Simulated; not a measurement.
# Sr4Zn4N6, PBE: a self-consistent calculation at fixed positions

Program: an electronic-structure code (development build), plane waves with its own PAW datasets. The cell is a known structure type with other elements put in, then strained and with its atoms displaced. It was generated, and needn't be a real material.

## Input

Lengths are in Å, energies in eV and positions fractional. Keys for the starting density, mixing and convergence are left out.

```yaml
crystal:
  lattice:
    - [-0.082467, 3.985124, 0.032205]
    - [7.561788, -2.148915, -0.055954]
    - [-0.952574, 1.939892, -8.727214]
  atoms:
    - { symbol: Sr, position: [0.268219, 0.867667, 0.336835] }
    - { symbol: Sr, position: [0.652022, 0.141986, 0.649362] }
    - { symbol: Sr, position: [0.392008, 0.723437, 0.959248] }
    - { symbol: Sr, position: [0.58297, 0.26422, 0.054583] }
    - { symbol: Zn, position: [0.036004, 0.767742, 0.706674] }
    - { symbol: Zn, position: [0.982478, 0.256303, 0.326099] }
    - { symbol: Zn, position: [0.445912, 0.521686, 0.70013] }
    - { symbol: Zn, position: [0.5271, 0.492835, 0.366793] }
    - { symbol: "N", position: [0.046937, 0.021262, 0.892691] }
    - { symbol: "N", position: [0.866519, 0.95964, 0.156588] }
    - { symbol: "N", position: [0.156622, 0.510663, 0.183792] }
    - { symbol: "N", position: [0.805968, 0.473363, 0.807606] }
    - { symbol: "N", position: [0.40623, 0.250514, 0.489411] }
    - { symbol: "N", position: [0.617213, 0.770551, 0.547448] }
kpoints:
  mp_grid: { grid: [5, 3, 2], shift: [0.0, 0.5, 0.5] }
magnetization:
  spin_polarized: false
scf:
  occupations: { method: fermi_dirac }
  lower_state_search: "off"
hamiltonian:
  pseudopotentials: { kind: paw }
  xc: pbe
basis:
  ecutwfc: 420
```

## Result

- Free energy: -29754.3480 eV per cell, -2125.3106 eV per atom (its zero depends on the PAW datasets)
- Energy extrapolated to zero smearing: -29754.3154 eV per cell
- Valence electrons: 118
- k-points at the start of the run: 15
- Spin: not polarised

Electrons near each atom are the smooth valence density's integral over a sphere (radii in Å: Sr 1.40, Zn 1.40, N 1.02). The spheres may overlap, only waves up to 11 Å⁻¹ are summed, and the values aren't ionic charges.

| Atom | Electrons |
|---|---|
| Sr 1 | 8.03 |
| Sr 2 | 8.15 |
| Sr 3 | 8.09 |
| Sr 4 | 8.02 |
| Zn 5 | 11.09 |
| Zn 6 | 11.10 |
| Zn 7 | 11.28 |
| Zn 8 | 11.06 |
| N 9 | 4.38 |
| N 10 | 4.41 |
| N 11 | 4.48 |
| N 12 | 4.57 |
| N 13 | 4.58 |
| N 14 | 4.47 |

Long-wave Fourier components of the smooth valence density, as its integral over the cell times exp(-iG·r), in electrons:

| h k l | d, Å | Re | Im |
|---|---|---|---|
| 0 0 1 | 8.747 | -11.6 | 2.24 |
| 0 1 0 | 7.479 | -12.1 | 0.58 |
| 0 1 -1 | 5.984 | 20.4 | 4.91 |
| 0 1 1 | 5.426 | -10.5 | 0.92 |
| 0 0 2 | 4.374 | -16.5 | 3.64 |
| 0 1 -2 | 3.949 | 5.67 | -0.12 |
| 1 -1 1 | 3.805 | 4.46 | 2.02 |
| 1 -1 0 | 3.789 | 6.35 | 0.19 |
| 1 0 0 | 3.752 | -9.52 | -1.62 |
| 0 2 0 | 3.740 | -5.81 | 3.09 |
| 1 0 1 | 3.690 | 3.11 | -4.06 |
| 0 1 2 | 3.623 | 12.9 | -8.94 |
| 0 2 -1 | 3.568 | -7.98 | -1.30 |
| 0 2 1 | 3.322 | 14.9 | -1.87 |

This state isn't known to be the ground state.
